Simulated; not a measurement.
# Cu4Sc4O8, PBE +U: a self-consistent calculation at fixed positions

Program: an electronic-structure code (development build), plane waves with its own PAW datasets. The cell matches entry 4000161 of the Crystallography Open Database, at 1.041 times its volume per atom.

## Input

Lengths are in Å, energies in eV and positions fractional. Keys for the starting density, mixing and convergence are left out.

```yaml
crystal:
  lattice:
    - [3.26068832, 0.0, 11.55880717]
    - [-1.63034416, 2.82383534, 0.0]
    - [3.26068832, 0.0, -11.55880717]
  atoms:
    - { symbol: Cu, position: [0.29165, 0.6667, 0.04165] }
    - { symbol: Cu, position: [0.79165, 0.6667, 0.54165] }
    - { symbol: Cu, position: [0.2083, 0.3333, 0.4583] }
    - { symbol: Cu, position: [0.7083, 0.3333, 0.9583] }
    - { symbol: Sc, position: [0.0, 0.0, 0.0] }
    - { symbol: Sc, position: [0.5, 0.0, 0.5] }
    - { symbol: Sc, position: [0.25, 0.0, 0.75] }
    - { symbol: Sc, position: [0.75, 0.0, 0.25] }
    - { symbol: O, position: [0.2114, 0.6667, 0.1219] }
    - { symbol: O, position: [0.7114, 0.6667, 0.6219] }
    - { symbol: O, position: [0.12805, 0.3333, 0.53855] }
    - { symbol: O, position: [0.62805, 0.3333, 0.03855] }
    - { symbol: O, position: [0.3719, 0.6667, 0.9614] }
    - { symbol: O, position: [0.8719, 0.6667, 0.4614] }
    - { symbol: O, position: [0.2886, 0.3334, 0.3781] }
    - { symbol: O, position: [0.7886, 0.3334, 0.8781] }
kpoints:
  mp_grid: { grid: [4, 6, 4], shift: [0.5, 0.0, 0.5] }
magnetization:
  spin_polarized: true
scf:
  occupations: { method: fermi_dirac }
hamiltonian:
  pseudopotentials: { kind: paw }
  xc: pbe
  hubbard:
    projectors: all-electron-ortho-atomic
    sites: [{ species: Cu, l: d, u_eff: 1.03 }]
basis:
  ecutwfc: 420
```

## Result

- Free energy: -39600.8941 eV per cell, -2475.0559 eV per atom (its zero depends on the PAW datasets)
- Energy extrapolated to zero smearing: -39600.8941 eV per cell
- Valence electrons: 168
- k-points at the start of the run: 48
- Spin: collinear, with every site's spin moment under 0.01 μB

Electrons near each atom are the smooth valence density's integral over a sphere (radii in Å: Cu 1.40, Sc 1.40, O 0.95). The spheres may overlap, only waves up to 11 Å⁻¹ are summed, and the values aren't ionic charges.

| Atom | Electrons |
|---|---|
| Cu 1 | 18.89 |
| Cu 2 | 18.89 |
| Cu 3 | 18.89 |
| Cu 4 | 18.89 |
| Sc 5 | 9.86 |
| Sc 6 | 9.86 |
| Sc 7 | 9.86 |
| Sc 8 | 9.86 |
| O 9 | 5.74 |
| O 10 | 5.74 |
| O 11 | 5.74 |
| O 12 | 5.74 |
| O 13 | 5.74 |
| O 14 | 5.74 |
| O 15 | 5.74 |
| O 16 | 5.74 |

Long-wave Fourier components of the smooth valence density, as its integral over the cell times exp(-iG·r), in electrons:

| h k l | d, Å | Re | Im |
|---|---|---|---|
| 2 0 -2 | 5.779 | -14.2 | 0.00 |
| 4 0 -4 | 2.890 | 59.9 | 0.00 |
| 1 0 1 | 2.824 | -21.8 | -0.01 |
| 1 -1 1 | 2.824 | -21.8 | -0.01 |
| 0 1 0 | 2.824 | -21.8 | 0.00 |
| 2 0 0 | 2.743 | -63.8 | -0.02 |
| 0 0 2 | 2.743 | 63.8 | 0.02 |
| 0 1 -2 | 2.743 | -63.8 | 0.02 |
| 2 -1 0 | 2.743 | 63.8 | 0.02 |
| 1 1 -1 | 2.743 | 63.8 | 0.00 |
| 1 -1 -1 | 2.743 | -63.8 | 0.00 |
| 3 0 -1 | 2.537 | 41.4 | 0.01 |
| 3 -1 -1 | 2.537 | 41.4 | 0.01 |
| 1 0 -3 | 2.537 | 41.4 | 0.00 |

This state isn't known to be the ground state.
